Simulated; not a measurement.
# K2Cr2F12Cs4, PBE: a self-consistent calculation at fixed positions

Program: an electronic-structure code (development build), plane waves with its own PAW datasets. The cell is a slab in vacuum. It was generated, and needn't be a real material.

## Input

Lengths are in Å, energies in eV and positions fractional. Keys for the starting density, mixing and convergence are left out.

```yaml
crystal:
  lattice:
    - [6.27356, 0.0, 0.0]
    - [-3.237551, 10.446436, 0.0]
    - [0.0, 0.0, 15.387902]
  atoms:
    - { symbol: K, position: [0.660081, 0.225399, 0.103011] }
    - { symbol: K, position: [0.925783, 0.770608, 0.281666] }
    - { symbol: Cr, position: [0.03034, 0.954586, 0.019584] }
    - { symbol: Cr, position: [0.293992, 0.493753, 0.190771] }
    - { symbol: F, position: [0.990752, 0.877524, 0.131544] }
    - { symbol: F, position: [0.251099, 0.418888, 0.301133] }
    - { symbol: F, position: [0.459413, 0.385919, 0.154568] }
    - { symbol: F, position: [0.728276, 0.929906, 0.327443] }
    - { symbol: F, position: [0.343548, 0.575431, 0.081957] }
    - { symbol: F, position: [0.613539, 0.125766, 0.250106] }
    - { symbol: F, position: [0.870758, 0.066743, 0.055265] }
    - { symbol: F, position: [0.147714, 0.618721, 0.228726] }
    - { symbol: F, position: [0.300498, 0.069383, 0.056805] }
    - { symbol: F, position: [0.567609, 0.618169, 0.230264] }
    - { symbol: F, position: [0.0245, 0.380105, 0.156216] }
    - { symbol: F, position: [0.295317, 0.929556, 0.327852] }
    - { symbol: Cs, position: [0.479417, 0.864026, 0.147168] }
    - { symbol: Cs, position: [0.748976, 0.409368, 0.320721] }
    - { symbol: Cs, position: [0.844684, 0.582872, 0.06047] }
    - { symbol: Cs, position: [0.117343, 0.136244, 0.233977] }
kpoints:
  mp_grid: { grid: [3, 2, 1], shift: [0.0, 0.5, 0.0] }
magnetization:
  spin_polarized: false
scf:
  occupations: { method: fermi_dirac }
  lower_state_search: "off"
hamiltonian:
  pseudopotentials: { kind: paw }
  xc: pbe
basis:
  ecutwfc: 420
```

## Result

- Free energy: -42224.6356 eV per cell, -2111.2318 eV per atom (its zero depends on the PAW datasets)
- Energy extrapolated to zero smearing: -42224.1669 eV per cell
- Valence electrons: 166
- k-points at the start of the run: 3
- Spin: not polarised

Electrons near each atom are the smooth valence density's integral over a sphere (radii in Å: K 1.40, Cr 1.40, F 0.96, Cs 1.40). The spheres may overlap, only waves up to 11 Å⁻¹ are summed, and the values aren't ionic charges.

| Atom | Electrons |
|---|---|
| K 1 | 7.90 |
| K 2 | 7.89 |
| Cr 3 | 13.64 |
| Cr 4 | 14.52 |
| F 5 | 6.69 |
| F 6 | 6.69 |
| F 7 | 6.71 |
| F 8 | 6.56 |
| F 9 | 6.70 |
| F 10 | 6.63 |
| F 11 | 6.69 |
| F 12 | 6.69 |
| F 13 | 6.70 |
| F 14 | 6.69 |
| F 15 | 6.72 |
| F 16 | 6.56 |
| Cs 17 | 6.69 |
| Cs 18 | 6.68 |
| Cs 19 | 6.68 |
| Cs 20 | 6.70 |

Long-wave Fourier components of the smooth valence density, as its integral over the cell times exp(-iG·r), in electrons:

| h k l | d, Å | Re | Im |
|---|---|---|---|
| 0 0 1 | 15.388 | 58.4 | -119 |
| 0 1 0 | 10.446 | 1.59 | 2.94 |
| 0 1 1 | 8.643 | 8.53 | 9.51 |
| 0 1 -1 | 8.643 | 5.71 | -12.7 |
| 0 0 2 | 7.694 | -36.0 | -46.4 |
| 0 1 2 | 6.195 | 19.9 | 9.08 |
| 0 1 -2 | 6.195 | 31.9 | -11.5 |
| 1 -1 0 | 6.024 | 14.1 | 4.42 |
| 1 0 0 | 5.992 | 8.63 | -11.9 |
| 1 -1 1 | 5.610 | 23.3 | -6.25 |
| 1 -1 -1 | 5.610 | 2.16 | 2.82 |
| 1 0 1 | 5.584 | 0.12 | -4.38 |
| 1 0 -1 | 5.584 | 21.8 | -9.21 |
| 0 2 0 | 5.223 | 38.8 | 7.60 |

This state isn't known to be the ground state.
